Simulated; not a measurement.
# Li5Lu2Bi4, a composed functional: a self-consistent calculation at fixed positions

Program: an electronic-structure code (development build), plane waves with its own PAW datasets. The cell is a crystal's, with a point defect. It was generated, and needn't be a real material.

## Input

Lengths are in Å, energies in eV and positions fractional. Keys for the starting density, mixing and convergence are left out.

```yaml
crystal:
  lattice:
    - [6.755926, 3.733935, 0.098433]
    - [-2.364184, 3.928286, -0.09917]
    - [0.156754, -0.091177, 7.326179]
  atoms:
    - { symbol: Li, position: [0.179491, 0.47063, 0.658874] }
    - { symbol: Li, position: [0.675268, 0.012488, 0.674757] }
    - { symbol: Li, position: [0.826415, 0.489612, 0.332149] }
    - { symbol: Li, position: [0.014716, 0.014299, 0.49446] }
    - { symbol: Li, position: [0.487951, 0.47653, 0.53913] }
    - { symbol: Lu, position: [0.981912, 0.029586, 0.9964] }
    - { symbol: Lu, position: [0.49789, 0.591531, 0.007294] }
    - { symbol: Bi, position: [0.184754, 0.546377, 0.269613] }
    - { symbol: Bi, position: [0.658688, 0.050556, 0.24625] }
    - { symbol: Bi, position: [0.313164, 0.987573, 0.772271] }
    - { symbol: Bi, position: [0.862256, 0.47111, 0.717405] }
kpoints:
  mp_grid: { grid: [3, 4, 3], shift: [0.0, 0.5, 0.5] }
magnetization:
  spin_polarized: false
scf:
  occupations: { method: fermi_dirac }
  lower_state_search: "off"
hamiltonian:
  pseudopotentials: { kind: paw }
  xc: { exchange: b88, correlation: pbe }
basis:
  ecutwfc: 420
```

## Result

- Free energy: -80328.9435 eV per cell, -7302.6312 eV per atom (its zero depends on the PAW datasets)
- Energy extrapolated to zero smearing: -80328.8923 eV per cell
- Valence electrons: 125
- k-points at the start of the run: 18
- Spin: not polarised

Electrons near each atom are the smooth valence density's integral over a sphere (radii in Å: Li 1.40, Lu 1.40, Bi 1.40). The spheres may overlap, only waves up to 11 Å⁻¹ are summed, and the values aren't ionic charges.

| Atom | Electrons |
|---|---|
| Li 1 | 3.05 |
| Li 2 | 2.80 |
| Li 3 | 2.92 |
| Li 4 | 2.60 |
| Li 5 | 2.52 |
| Lu 6 | 22.74 |
| Lu 7 | 22.78 |
| Bi 8 | 12.94 |
| Bi 9 | 13.06 |
| Bi 10 | 13.07 |
| Bi 11 | 13.08 |

Long-wave Fourier components of the smooth valence density, as its integral over the cell times exp(-iG·r), in electrons:

| h k l | d, Å | Re | Im |
|---|---|---|---|
| 1 0 0 | 7.712 | 2.63 | 0.98 |
| 0 0 1 | 7.319 | 34.7 | 1.93 |
| 1 0 1 | 5.373 | -0.89 | 4.45 |
| 1 0 -1 | 5.247 | -6.70 | -4.60 |
| 0 1 0 | 4.579 | 0.84 | 4.68 |
| 1 -1 0 | 4.001 | 9.24 | 17.3 |
| 0 1 -1 | 3.958 | 7.13 | 5.17 |
| 1 1 0 | 3.876 | 25.1 | -8.55 |
| 2 0 0 | 3.856 | 19.0 | 3.85 |
| 0 1 1 | 3.810 | 10.4 | 10.6 |
| 0 0 2 | 3.660 | 1.43 | -2.77 |
| 1 -1 1 | 3.586 | 55.2 | 16.0 |
| 1 1 -1 | 3.460 | 3.18 | -7.78 |
| 2 0 1 | 3.446 | 8.23 | 6.20 |

This state isn't known to be the ground state.
